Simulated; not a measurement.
# Mo2O4, PBEsol +U with spin-orbit coupling: a self-consistent calculation at fixed positions

Program: an electronic-structure code (development build), plane waves with its own PAW datasets. The cell is a known structure type with other elements put in, at an estimated volume. It was generated, and needn't be a real material.

## Input

Lengths are in Å, energies in eV and positions fractional. Keys for the starting density, mixing and convergence are left out.

```yaml
crystal:
  lattice:
    - [4.58769165, 0.0, 0.0]
    - [0.0, 4.58769165, 0.0]
    - [0.0, 0.0, 3.0157268]
  atoms:
    - { symbol: Mo, position: [0.0, 0.0, 0.0] }
    - { symbol: Mo, position: [0.5, 0.5, 0.5] }
    - { symbol: O, position: [0.304, 0.304, 0.0] }
    - { symbol: O, position: [0.696, 0.696, 0.0] }
    - { symbol: O, position: [0.804, 0.196, 0.5] }
    - { symbol: O, position: [0.196, 0.804, 0.5] }
kpoints:
  mp_grid: { grid: [4, 4, 6], shift: [0.0, 0.0, 0.5] }
magnetization:
  noncollinear: true
  spin_orbit: true
scf:
  occupations: { method: gaussian, width: 0.0613 }
hamiltonian:
  pseudopotentials: { kind: paw_fr }
  xc: pbesol
  hubbard:
    projectors: all-electron-ortho-atomic
    sites: [{ species: Mo, l: d, u_eff: 2.78 }]
basis:
  ecutwfc: 420
```

## Result

- Free energy: -12034.5128 eV per cell, -2005.7521 eV per atom (its zero depends on the PAW datasets)
- Energy extrapolated to zero smearing: -12034.5112 eV per cell
- Valence electrons: 52
- k-points at the start of the run: 18
- Spin: spinor wavefunctions, with every site's spin moment under 0.01 μB

Electrons near each atom are the smooth valence density's integral over a sphere (radii in Å: Mo 1.40, O 0.95). The spheres may overlap, only waves up to 11 Å⁻¹ are summed, and the values aren't ionic charges.

| Atom | Electrons |
|---|---|
| Mo 1 | 13.50 |
| Mo 2 | 13.50 |
| O 3 | 5.83 |
| O 4 | 5.83 |
| O 5 | 5.83 |
| O 6 | 5.83 |

Eigenvalues of the Hubbard occupation matrices (spin and orbital together):

- Mo 1 4d: 0.23 0.23 0.35 0.35 0.36 0.36 0.50 0.50 0.74 0.74
- Mo 2 4d: 0.23 0.23 0.35 0.35 0.36 0.36 0.50 0.50 0.74 0.74

Long-wave Fourier components of the smooth valence density, as its integral over the cell times exp(-iG·r), in electrons:

| h k l | d, Å | Re | Im |
|---|---|---|---|
| 1 1 0 | 3.244 | 18.3 | 0.00 |
| 1 -1 0 | 3.244 | 18.3 | 0.00 |
| 0 1 1 | 2.520 | 7.31 | 0.00 |
| 0 1 -1 | 2.520 | 7.31 | 0.00 |
| 1 0 1 | 2.520 | 7.31 | 0.00 |
| 1 0 -1 | 2.520 | 7.31 | 0.00 |
| 0 2 0 | 2.294 | -0.10 | 0.00 |
| 2 0 0 | 2.294 | -0.10 | 0.00 |
| 1 1 1 | 2.209 | -12.2 | 0.00 |
| 1 1 -1 | 2.209 | -12.2 | 0.00 |
| 1 -1 1 | 2.209 | 12.2 | 0.00 |
| 1 -1 -1 | 2.209 | 12.2 | 0.00 |
| 1 2 0 | 2.052 | 7.42 | 0.00 |
| 1 -2 0 | 2.052 | -7.42 | 0.00 |

A later search on this cell and these settings reached a lower state, so the state above isn't the ground state.
